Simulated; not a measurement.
# SnMn3N, LC-ωPBE: a self-consistent calculation at fixed positions

Program: an electronic-structure code (development build), plane waves with its own PAW datasets. The cell matches entry 1009050 of the Crystallography Open Database, at 0.960 times its volume per atom.

## Input

Lengths are in Å, energies in eV and positions fractional. Keys for the starting density, mixing and convergence are left out.

```yaml
crystal:
  lattice:
    - [4.00521311, 0.0, 0.0]
    - [0.0, 4.00521311, 0.0]
    - [0.0, 0.0, 4.00521311]
  atoms:
    - { symbol: Sn, position: [0.0, 0.0, 0.0] }
    - { symbol: Mn, position: [0.0, 0.5, 0.5], spin: 4.5 }
    - { symbol: Mn, position: [0.5, 0.0, 0.5], spin: -4.5 }
    - { symbol: Mn, position: [0.5, 0.5, 0.0], spin: 4.5 }
    - { symbol: "N", position: [0.5, 0.5, 0.5] }
kpoints:
  mp_grid: { grid: [3, 3, 3], shift: [0, 0, 0] }
magnetization:
  spin_polarized: true
scf:
  occupations: { method: methfessel_paxton, width: 0.0535 }
hamiltonian:
  pseudopotentials: { kind: paw }
  xc: lc_wpbe
basis:
  ecutwfc: 420
```

## Result

The hybrid ran on the mesh above. Its free energy and density were then corrected to a 5×5×5 mesh, by adding the change that a PBE run showed between the two meshes.

- Free energy: -18104.0049 eV per cell, -3620.8010 eV per atom (its zero depends on the PAW datasets)
- Valence electrons: 64
- Spin: collinear
- Total spin moment of the cell: about 2.4 μB

Electrons near each atom are the smooth valence density's integral over a sphere (radii in Å: Sn 1.40, Mn 1.40, N 1.02). The spheres may overlap, only waves up to 11 Å⁻¹ are summed, and the values aren't ionic charges. The spin moments are the program's own, from other spheres that don't overlap.

| Atom | Electrons | Spin moment, μB |
|---|---|---|
| Sn 1 | 12.52 | -0.12 |
| Mn 2 | 14.75 | 3.23 |
| Mn 3 | 14.72 | -3.38 |
| Mn 4 | 14.80 | 2.96 |
| N 5 | 5.12 | -0.05 |

Long-wave Fourier components of the smooth valence density, as its integral over the cell times exp(-iG·r), in electrons:

| h k l | d, Å | Re | Im |
|---|---|---|---|
| 0 0 1 | 4.005 | -5.88 | 0.00 |
| 0 1 0 | 4.005 | -5.99 | 0.00 |
| 1 0 0 | 4.005 | -5.92 | 0.00 |
| 0 1 1 | 2.832 | 0.92 | 0.00 |
| 0 1 -1 | 2.832 | 0.93 | 0.00 |
| 1 0 1 | 2.832 | 0.94 | 0.00 |
| 1 0 -1 | 2.832 | 0.94 | 0.00 |
| 1 1 0 | 2.832 | 1.01 | 0.00 |
| 1 -1 0 | 2.832 | 1.01 | 0.00 |
| 1 1 1 | 2.312 | 29.4 | 0.00 |
| 1 1 -1 | 2.312 | 29.4 | 0.00 |
| 1 -1 1 | 2.312 | 29.4 | 0.00 |
| 1 -1 -1 | 2.312 | 29.4 | 0.00 |
| 0 0 2 | 2.003 | 29.7 | 0.00 |

A later search on this cell and these settings reached a state 23 meV per atom lower, so the state above isn't the ground state.
